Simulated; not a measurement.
# Co2Ru2O8, PBE +U: a self-consistent calculation at fixed positions

Program: an electronic-structure code (development build), plane waves with its own PAW datasets. The cell is a known structure type with other elements put in, at an estimated volume. It was generated, and needn't be a real material.

## Input

Lengths are in Å, energies in eV and positions fractional. Keys for the starting density, mixing and convergence are left out.

```yaml
crystal:
  lattice:
    - [2.75032007, 4.13643427, 0.0]
    - [2.75032007, -4.13643427, 0.0]
    - [0.0, 0.0, -6.20763855]
  atoms:
    - { symbol: Co, position: [0.0, 0.0, 0.0] }
    - { symbol: Co, position: [0.0, 0.0, 0.5] }
    - { symbol: Ru, position: [0.357, 0.643, 0.75] }
    - { symbol: Ru, position: [0.643, 0.357, 0.25] }
    - { symbol: O, position: [0.24, 0.76, 0.967] }
    - { symbol: O, position: [0.76, 0.24, 0.467] }
    - { symbol: O, position: [0.76, 0.24, 0.033] }
    - { symbol: O, position: [0.24, 0.76, 0.533] }
    - { symbol: O, position: [0.722, 0.778, 0.75] }
    - { symbol: O, position: [0.278, 0.222, 0.25] }
    - { symbol: O, position: [0.778, 0.722, 0.25] }
    - { symbol: O, position: [0.222, 0.278, 0.75] }
kpoints:
  mp_grid: { grid: [4, 4, 3], shift: [0.5, 0.5, 0.0] }
magnetization:
  spin_polarized: true
scf:
  occupations: { method: gaussian, width: 0.2974 }
hamiltonian:
  pseudopotentials: { kind: paw }
  xc: pbe
  hubbard:
    projectors: all-electron-ortho-atomic
    sites: [{ species: Co, l: d, u: 3.76, j: 0.64 }]
basis:
  ecutwfc: 420
```

## Result

- Free energy: -26534.0015 eV per cell, -2211.1668 eV per atom (its zero depends on the PAW datasets)
- Energy extrapolated to zero smearing: -26533.9487 eV per cell
- Valence electrons: 114
- k-points at the start of the run: 24 (the crystal's symmetry wasn't imposed)
- Spin: collinear
- Total spin moment of the cell: about 2.3 μB

Electrons near each atom are the smooth valence density's integral over a sphere (radii in Å: Co 1.39, Ru 1.40, O 0.95). The spheres may overlap, only waves up to 11 Å⁻¹ are summed, and the values aren't ionic charges. The spin moments are the program's own, from other spheres that don't overlap.

| Atom | Electrons | Spin moment, μB |
|---|---|---|
| Co 1 | 16.67 | 2.32 |
| Co 2 | 16.67 | 2.32 |
| Ru 3 | 18.08 | -0.53 |
| Ru 4 | 18.08 | -0.53 |
| O 5 | 5.85 | -0.12 |
| O 6 | 5.85 | -0.12 |
| O 7 | 5.85 | -0.12 |
| O 8 | 5.85 | -0.12 |
| O 9 | 5.89 | -0.06 |
| O 10 | 5.89 | -0.06 |
| O 11 | 5.89 | -0.06 |
| O 12 | 5.89 | -0.06 |

Long-wave Fourier components of the smooth valence density, as its integral over the cell times exp(-iG·r), in electrons:

| h k l | d, Å | Re | Im |
|---|---|---|---|
| 0 1 0 | 4.580 | 15.1 | 0.00 |
| 1 0 0 | 4.580 | 15.1 | 0.00 |
| 1 -1 0 | 4.136 | 21.7 | 0.00 |
| 0 1 1 | 3.686 | -21.1 | 0.00 |
| 0 1 -1 | 3.686 | 21.1 | 0.00 |
| 1 0 1 | 3.686 | 21.1 | 0.00 |
| 1 0 -1 | 3.686 | -21.1 | 0.00 |
| 1 -1 1 | 3.442 | -26.4 | 0.00 |
| 1 -1 -1 | 3.442 | 26.4 | 0.00 |
| 0 0 2 | 3.104 | 4.40 | 0.00 |
| 1 1 0 | 2.750 | 41.1 | 0.00 |
| 0 1 2 | 2.570 | 34.0 | 0.00 |
| 0 1 -2 | 2.570 | 34.0 | 0.00 |
| 1 0 2 | 2.570 | 34.0 | 0.00 |

This state isn't known to be the ground state.
